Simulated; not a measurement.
# I10Nb2, r2SCAN: a self-consistent calculation at fixed positions

Program: an electronic-structure code (development build), plane waves with its own PAW datasets. The cell matches entry 7221145 of the Crystallography Open Database, at 1.048 times its volume per atom.

## Input

Lengths are in Å, energies in eV and positions fractional. Keys for the starting density, mixing and convergence are left out.

```yaml
crystal:
  lattice:
    - [7.70979242, 0.0, 0.0]
    - [-3.42521569, 9.90819539, 0.0]
    - [-3.12526404, -1.20208166, 6.24513499]
  atoms:
    - { symbol: I, position: [0.38835, 0.14923, 0.87292] }
    - { symbol: I, position: [0.61165, 0.85077, 0.12708] }
    - { symbol: I, position: [0.18661, 0.44153, 0.92188] }
    - { symbol: I, position: [0.81339, 0.55847, 0.07812] }
    - { symbol: I, position: [0.00512, 0.25115, 0.3154] }
    - { symbol: I, position: [0.99488, 0.74885, 0.6846] }
    - { symbol: Nb, position: [0.22431, 0.22421, 0.10658] }
    - { symbol: Nb, position: [0.77569, 0.77579, 0.89342] }
    - { symbol: I, position: [0.18927, 0.95452, 0.24832] }
    - { symbol: I, position: [0.81073, 0.04548, 0.75168] }
    - { symbol: I, position: [0.59212, 0.33643, 0.46177] }
    - { symbol: I, position: [0.40788, 0.66357, 0.53823] }
kpoints:
  mp_grid: { grid: [3, 2, 3], shift: [0.0, 0.0, 0.0] }
magnetization:
  spin_polarized: false
scf:
  occupations: { method: gaussian, width: 0.0177 }
  lower_state_search: "off"
hamiltonian:
  pseudopotentials: { kind: paw }
  xc: r2scan
basis:
  ecutwfc: 500
```

## Result

- Free energy: -84413.9380 eV per cell, -7034.4948 eV per atom (its zero depends on the PAW datasets)
- Energy extrapolated to zero smearing: -84413.9380 eV per cell
- Valence electrons: 196
- k-points at the start of the run: 10
- Spin: not polarised

Electrons near each atom are the smooth valence density's integral over a sphere (radii in Å: I 1.40, Nb 1.40). The spheres may overlap, only waves up to 11 Å⁻¹ are summed, and the values aren't ionic charges.

| Atom | Electrons |
|---|---|
| I 1 | 15.08 |
| I 2 | 15.08 |
| I 3 | 15.08 |
| I 4 | 15.08 |
| I 5 | 15.09 |
| I 6 | 15.09 |
| Nb 7 | 11.04 |
| Nb 8 | 11.04 |
| I 9 | 15.10 |
| I 10 | 15.10 |
| I 11 | 15.09 |
| I 12 | 15.09 |

Long-wave Fourier components of the smooth valence density, as its integral over the cell times exp(-iG·r), in electrons:

| h k l | d, Å | Re | Im |
|---|---|---|---|
| 0 1 0 | 9.730 | 6.92 | 0.00 |
| 1 -1 0 | 6.609 | 25.7 | 0.00 |
| 1 0 0 | 6.423 | 8.22 | 0.00 |
| 0 0 1 | 6.245 | 23.4 | 0.00 |
| 1 0 -1 | 6.163 | 20.3 | 0.00 |
| 0 1 -1 | 5.775 | 21.2 | 0.00 |
| 1 -1 -1 | 5.661 | 19.4 | 0.00 |
| 0 2 0 | 4.865 | -23.3 | 0.00 |
| 0 1 1 | 4.855 | -9.08 | 0.00 |
| 1 1 -1 | 4.846 | -11.5 | 0.00 |
| 1 -2 0 | 4.840 | 8.41 | 0.00 |
| 1 1 0 | 4.627 | -22.7 | 0.00 |
| 0 2 -1 | 4.247 | -5.30 | 0.00 |
| 1 -2 -1 | 4.181 | -11.8 | 0.00 |

This state isn't known to be the ground state.
